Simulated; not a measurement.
# Rh3S2Sn2, HSE06: a self-consistent calculation at fixed positions

Program: an electronic-structure code (development build), plane waves with its own PAW datasets. The cell is a known structure type with other elements put in, at an estimated volume. It was generated, and needn't be a real material.

## Input

Lengths are in Å, energies in eV and positions fractional. Keys for the starting density, mixing and convergence are left out.

```yaml
crystal:
  lattice:
    - [2.697227, 4.67173, 0.0]
    - [-2.697227, 4.67173, 0.0]
    - [0.0, -3.114483, 4.406065]
  atoms:
    - { symbol: Rh, position: [0.0, 0.0, 0.5] }
    - { symbol: Rh, position: [0.5, 0.0, 0.5] }
    - { symbol: Rh, position: [0.0, 0.5, 0.5] }
    - { symbol: S, position: [0.283, 0.283, 0.849] }
    - { symbol: S, position: [0.717, 0.717, 0.151] }
    - { symbol: Sn, position: [0.5, 0.5, 0.5] }
    - { symbol: Sn, position: [0.0, 0.0, 0.0] }
kpoints:
  mp_grid: { grid: [2, 2, 2], shift: [0, 0, 0] }
magnetization:
  spin_polarized: false
scf:
  occupations: { method: gaussian, width: 0.0104 }
hamiltonian:
  pseudopotentials: { kind: paw }
  xc: hse06
basis:
  ecutwfc: 420
```

## Result

The hybrid ran on the mesh above. Its free energy and density were then corrected to a 4×4×4 mesh, by adding the change that a PBE run showed between the two meshes.

- Free energy: -33079.5970 eV per cell, -4725.6567 eV per atom (its zero depends on the PAW datasets)
- Valence electrons: 91
- k-points at the start of the run: 4
- Spin: not polarised

Electrons near each atom are the smooth valence density's integral over a sphere (radii in Å: Rh 1.40, S 1.32, Sn 1.40). The spheres may overlap, only waves up to 11 Å⁻¹ are summed, and the values aren't ionic charges.

| Atom | Electrons |
|---|---|
| Rh 1 | 16.99 |
| Rh 2 | 16.99 |
| Rh 3 | 16.99 |
| S 4 | 5.92 |
| S 5 | 5.92 |
| Sn 6 | 12.33 |
| Sn 7 | 12.31 |

Long-wave Fourier components of the smooth valence density, as its integral over the cell times exp(-iG·r), in electrons:

| h k l | d, Å | Re | Im |
|---|---|---|---|
| 0 0 1 | 4.406 | -36.1 | 0.00 |
| 1 1 -1 | 4.405 | 11.9 | 0.00 |
| 0 1 0 | 4.405 | 11.9 | 0.00 |
| 1 0 0 | 4.405 | 11.9 | 0.00 |
| 0 1 -1 | 3.815 | 0.19 | 0.00 |
| 1 0 -1 | 3.815 | 0.19 | 0.00 |
| 1 1 0 | 3.815 | 0.19 | 0.00 |
| 0 1 1 | 2.698 | 7.73 | 0.00 |
| 1 0 1 | 2.698 | 7.73 | 0.00 |
| 1 1 -2 | 2.698 | 7.73 | 0.00 |
| 1 2 -1 | 2.697 | 9.11 | 0.00 |
| 2 1 -1 | 2.697 | 9.11 | 0.00 |
| 1 -1 0 | 2.697 | 9.11 | 0.00 |
| 0 1 -2 | 2.301 | 5.48 | 0.00 |

This state isn't known to be the ground state.
